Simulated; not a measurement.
# Hg2Y, RPBE: a self-consistent calculation at fixed positions

Program: an electronic-structure code (development build), plane waves with its own PAW datasets. The cell is a known structure type with other elements put in, at an estimated volume. It was generated, and needn't be a real material.

## Input

Lengths are in Å, energies in eV and positions fractional. Keys for the starting density, mixing and convergence are left out.

```yaml
crystal:
  lattice:
    - [2.547444, 4.4123, 0.0]
    - [-2.547444, 4.4123, 0.0]
    - [0.0, 0.0, 3.272723]
  atoms:
    - { symbol: Hg, position: [0.3333, 0.3334, 0.5] }
    - { symbol: Hg, position: [0.6666, 0.6667, 0.5] }
    - { symbol: "Y", position: [0.0, 0.0, 0.0] }
kpoints:
  mp_grid: { grid: [4, 4, 6], shift: [0.0, 0.0, 0.5] }
magnetization:
  spin_polarized: false
scf:
  occupations: { method: fermi_dirac }
  lower_state_search: "off"
hamiltonian:
  pseudopotentials: { kind: paw }
  xc: rpbe
basis:
  ecutwfc: 420
```

## Result

- Free energy: -31512.6119 eV per cell, -10504.2040 eV per atom (its zero depends on the PAW datasets)
- Energy extrapolated to zero smearing: -31512.5819 eV per cell
- Valence electrons: 51
- k-points at the start of the run: 21
- Spin: not polarised

Electrons near each atom are the smooth valence density's integral over a sphere (radii in Å: Hg 1.40, Y 1.40). The spheres may overlap, only waves up to 11 Å⁻¹ are summed, and the values aren't ionic charges.

| Atom | Electrons |
|---|---|
| Hg 1 | 18.63 |
| Hg 2 | 18.63 |
| Y 3 | 8.80 |

Long-wave Fourier components of the smooth valence density, as its integral over the cell times exp(-iG·r), in electrons:

| h k l | d, Å | Re | Im |
|---|---|---|---|
| 0 1 0 | 4.412 | -8.48 | 0.01 |
| 1 0 0 | 4.412 | -8.48 | -0.01 |
| 1 1 0 | 4.412 | -8.47 | 0.00 |
| 0 0 1 | 3.273 | -21.2 | 0.00 |
| 0 1 1 | 2.629 | 15.4 | 0.00 |
| 0 1 -1 | 2.629 | 15.4 | 0.00 |
| 1 0 1 | 2.629 | 15.4 | 0.00 |
| 1 0 -1 | 2.629 | 15.4 | 0.00 |
| 1 1 1 | 2.629 | 15.4 | 0.00 |
| 1 1 -1 | 2.629 | 15.4 | 0.00 |
| 1 -1 0 | 2.547 | 25.6 | 0.01 |
| 1 2 0 | 2.547 | 25.6 | -0.01 |
| 2 1 0 | 2.547 | 25.6 | 0.01 |
| 0 2 0 | 2.206 | -5.42 | 0.01 |

This state isn't known to be the ground state.
